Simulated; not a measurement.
# TeLa, a composed functional: a self-consistent calculation at fixed positions

Program: an electronic-structure code (development build), plane waves with its own PAW datasets. The cell is a known structure type with other elements put in, then strained and with its atoms displaced. It was generated, and needn't be a real material.

## Input

Lengths are in Å, energies in eV and positions fractional. Keys for the starting density, mixing and convergence are left out.

```yaml
crystal:
  lattice:
    - [-0.021143, 3.080197, 2.98309]
    - [3.057588, -0.037739, 2.999686]
    - [3.049111, 3.088316, -0.029263]
  atoms:
    - { symbol: Te, position: [0.468934, 0.490396, 0.508115] }
    - { symbol: La, position: [0.984206, 0.988011, 0.018039] }
kpoints:
  mp_grid: { grid: [3, 3, 3], shift: [0, 0, 0] }
magnetization:
  spin_polarized: false
scf:
  occupations: { method: fermi_dirac, width: 0.0516 }
hamiltonian:
  pseudopotentials: { kind: paw }
  xc:
    exchange: pbe
    correlation: pbe
    exx: { coeff: 0.274, omega: 0.245 }
basis:
  ecutwfc: 420
```

## Result

The hybrid ran on the mesh above. Its free energy and density were then corrected to a 5×5×5 mesh, by adding the change that a PBE run showed between the two meshes.

- Free energy: -13242.8914 eV per cell, -6621.4457 eV per atom (its zero depends on the PAW datasets)
- Valence electrons: 27
- k-points at the start of the run: 14
- Spin: not polarised

Electrons near each atom are the smooth valence density's integral over a sphere (radii in Å: Te 1.40, La 1.40). The spheres may overlap, only waves up to 11 Å⁻¹ are summed, and the values aren't ionic charges.

| Atom | Electrons |
|---|---|
| Te 1 | 14.43 |
| La 2 | 8.30 |

Long-wave Fourier components of the smooth valence density, as its integral over the cell times exp(-iG·r), in electrons:

| h k l | d, Å | Re | Im |
|---|---|---|---|
| 0 1 0 | 3.554 | -5.66 | -0.27 |
| 0 0 1 | 3.541 | -5.68 | -0.03 |
| 1 0 0 | 3.528 | -5.47 | -1.58 |
| 1 1 1 | 3.496 | -5.41 | -1.86 |
| 1 0 1 | 3.103 | 13.8 | 1.33 |
| 0 1 1 | 3.064 | 13.7 | -0.07 |
| 1 1 0 | 3.006 | 13.0 | 3.07 |
| 1 -1 0 | 2.191 | 8.58 | 0.95 |
| 0 1 -1 | 2.175 | 8.45 | 1.09 |
| 1 1 2 | 2.170 | 8.44 | 0.93 |
| 1 0 -1 | 2.150 | 8.11 | 1.98 |
| 2 1 1 | 2.143 | 7.79 | 2.84 |
| 1 2 1 | 2.141 | 8.05 | 1.95 |
| 1 -1 1 | 1.875 | -4.32 | -0.54 |

This state isn't known to be the ground state.
